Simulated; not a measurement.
# Sr2F12Pb2, PBE: a self-consistent calculation at fixed positions

Program: an electronic-structure code (development build), plane waves with its own PAW datasets. The cell matches entry 1537424 of the Crystallography Open Database, at 1.015 times its volume per atom.

## Input

Lengths are in Å, energies in eV and positions fractional. Keys for the starting density, mixing and convergence are left out.

```yaml
crystal:
  lattice:
    - [5.236095, 0.0, 0.0]
    - [0.0, 5.236095, 0.0]
    - [0.0, 0.0, 9.004878]
  atoms:
    - { symbol: Sr, position: [0.0, 0.0, 0.0] }
    - { symbol: Sr, position: [0.0, 0.0, 0.5] }
    - { symbol: F, position: [0.196, 0.196, 0.25] }
    - { symbol: F, position: [0.804, 0.196, 0.75] }
    - { symbol: F, position: [0.804, 0.804, 0.25] }
    - { symbol: F, position: [0.196, 0.804, 0.75] }
    - { symbol: F, position: [0.804, 0.804, 0.75] }
    - { symbol: F, position: [0.196, 0.804, 0.25] }
    - { symbol: F, position: [0.196, 0.196, 0.75] }
    - { symbol: F, position: [0.804, 0.196, 0.25] }
    - { symbol: F, position: [0.0, 0.5, 0.5] }
    - { symbol: F, position: [0.5, 0.0, 0.0] }
    - { symbol: F, position: [0.5, 0.5, 0.0] }
    - { symbol: F, position: [0.5, 0.5, 0.5] }
    - { symbol: Pb, position: [0.5, 0.5, 0.25] }
    - { symbol: Pb, position: [0.5, 0.5, 0.75] }
kpoints:
  mp_grid: { grid: [4, 4, 2], shift: [0.0, 0.0, 0.5] }
magnetization:
  spin_polarized: false
scf:
  occupations: { method: fermi_dirac }
  lower_state_search: "off"
hamiltonian:
  pseudopotentials: { kind: paw }
  xc: pbe
basis:
  ecutwfc: 420
```

## Result

- Free energy: -40603.6150 eV per cell, -2537.7259 eV per atom (its zero depends on the PAW datasets)
- Energy extrapolated to zero smearing: -40603.5109 eV per cell
- Valence electrons: 132
- k-points at the start of the run: 6
- Spin: not polarised

Electrons near each atom are the smooth valence density's integral over a sphere (radii in Å: Sr 1.40, F 0.96, Pb 1.40). The spheres may overlap, only waves up to 11 Å⁻¹ are summed, and the values aren't ionic charges.

| Atom | Electrons |
|---|---|
| Sr 1 | 7.94 |
| Sr 2 | 7.94 |
| F 3 | 6.64 |
| F 4 | 6.64 |
| F 5 | 6.64 |
| F 6 | 6.64 |
| F 7 | 6.64 |
| F 8 | 6.64 |
| F 9 | 6.64 |
| F 10 | 6.64 |
| F 11 | 6.62 |
| F 12 | 6.62 |
| F 13 | 6.66 |
| F 14 | 6.66 |
| Pb 15 | 11.78 |
| Pb 16 | 11.78 |

Long-wave Fourier components of the smooth valence density, as the integral over the cell of the density times exp(-iG·r), in electrons:

| h k l | d, Å | Re | Im |
|---|---|---|---|
| 0 1 0 | 5.236 | -2.73 | 0.00 |
| 1 0 0 | 5.236 | -2.73 | 0.00 |
| 0 1 1 | 4.527 | 13.2 | 0.00 |
| 0 1 -1 | 4.527 | 13.2 | 0.00 |
| 1 0 1 | 4.527 | -13.2 | 0.00 |
| 1 0 -1 | 4.527 | -13.2 | 0.00 |
| 0 0 2 | 4.502 | -32.1 | 0.00 |
| 1 1 0 | 3.703 | 34.0 | 0.00 |
| 1 -1 0 | 3.703 | 34.0 | 0.00 |
| 0 1 2 | 3.414 | 0.19 | 0.00 |
| 0 1 -2 | 3.414 | 0.19 | 0.00 |
| 1 0 2 | 3.414 | 0.19 | 0.00 |
| 1 0 -2 | 3.414 | 0.19 | 0.00 |
| 1 1 2 | 2.860 | -9.85 | 0.00 |

This state isn't known to be the ground state.
